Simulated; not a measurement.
# CdBeO3, Hartree-Fock: a self-consistent calculation at fixed positions

Program: an electronic-structure code (development build), plane waves with its own PAW datasets. The cell is a known structure type with other elements put in, at an estimated volume. It was generated, and needn't be a real material.

## Input

Lengths are in Å, energies in eV and positions fractional. Keys for the starting density, mixing and convergence are left out.

```yaml
crystal:
  lattice:
    - [3.573382, 0.0, 0.0]
    - [0.0, 3.573382, 0.0]
    - [0.0, 0.0, 3.573382]
  atoms:
    - { symbol: Cd, position: [0.0, 0.0, 0.0] }
    - { symbol: Be, position: [0.5, 0.5, 0.5] }
    - { symbol: O, position: [0.0, 0.0, 0.5] }
    - { symbol: O, position: [0.5, 0.0, 0.0] }
    - { symbol: O, position: [0.0, 0.5, 0.0] }
kpoints:
  mp_grid: { grid: [3, 3, 3], shift: [0, 0, 0] }
magnetization:
  spin_polarized: false
scf:
  occupations: { method: fermi_dirac }
hamiltonian:
  pseudopotentials: { kind: paw }
  xc: hf
basis:
  ecutwfc: 420
```

## Result

The hybrid ran on the mesh above. Its free energy and density were then corrected to a 5×5×5 mesh, by adding the change that a PBE run showed between the two meshes.

- Free energy: -9946.4628 eV per cell, -1989.2926 eV per atom (its zero depends on the PAW datasets)
- Valence electrons: 40
- k-points at the start of the run: 4
- Spin: not polarised

Electrons near each atom are the smooth valence density's integral over a sphere (radii in Å: Cd 1.40, Be 1.31, O 0.95). The spheres may overlap, only waves up to 11 Å⁻¹ are summed, and the values aren't ionic charges.

| Atom | Electrons |
|---|---|
| Cd 1 | 21.97 |
| Be 2 | 0.63 |
| O 3 | 6.03 |
| O 4 | 6.03 |
| O 5 | 6.03 |

Long-wave Fourier components of the smooth valence density, as its integral over the cell times exp(-iG·r), in electrons:

| h k l | d, Å | Re | Im |
|---|---|---|---|
| 0 0 1 | 3.573 | 19.4 | 0.00 |
| 0 1 0 | 3.573 | 19.4 | 0.00 |
| 1 0 0 | 3.573 | 19.4 | 0.00 |
| 0 1 1 | 2.527 | 7.62 | 0.00 |
| 0 1 -1 | 2.527 | 7.62 | 0.00 |
| 1 0 1 | 2.527 | 7.62 | 0.00 |
| 1 0 -1 | 2.527 | 7.62 | 0.00 |
| 1 1 0 | 2.527 | 7.62 | 0.00 |
| 1 -1 0 | 2.527 | 7.62 | 0.00 |
| 1 1 1 | 2.063 | 0.04 | 0.00 |
| 1 1 -1 | 2.063 | 0.04 | 0.00 |
| 1 -1 1 | 2.063 | 0.04 | 0.00 |
| 1 -1 -1 | 2.063 | 0.04 | 0.00 |
| 0 0 2 | 1.787 | 15.7 | 0.00 |

This state isn't known to be the ground state.
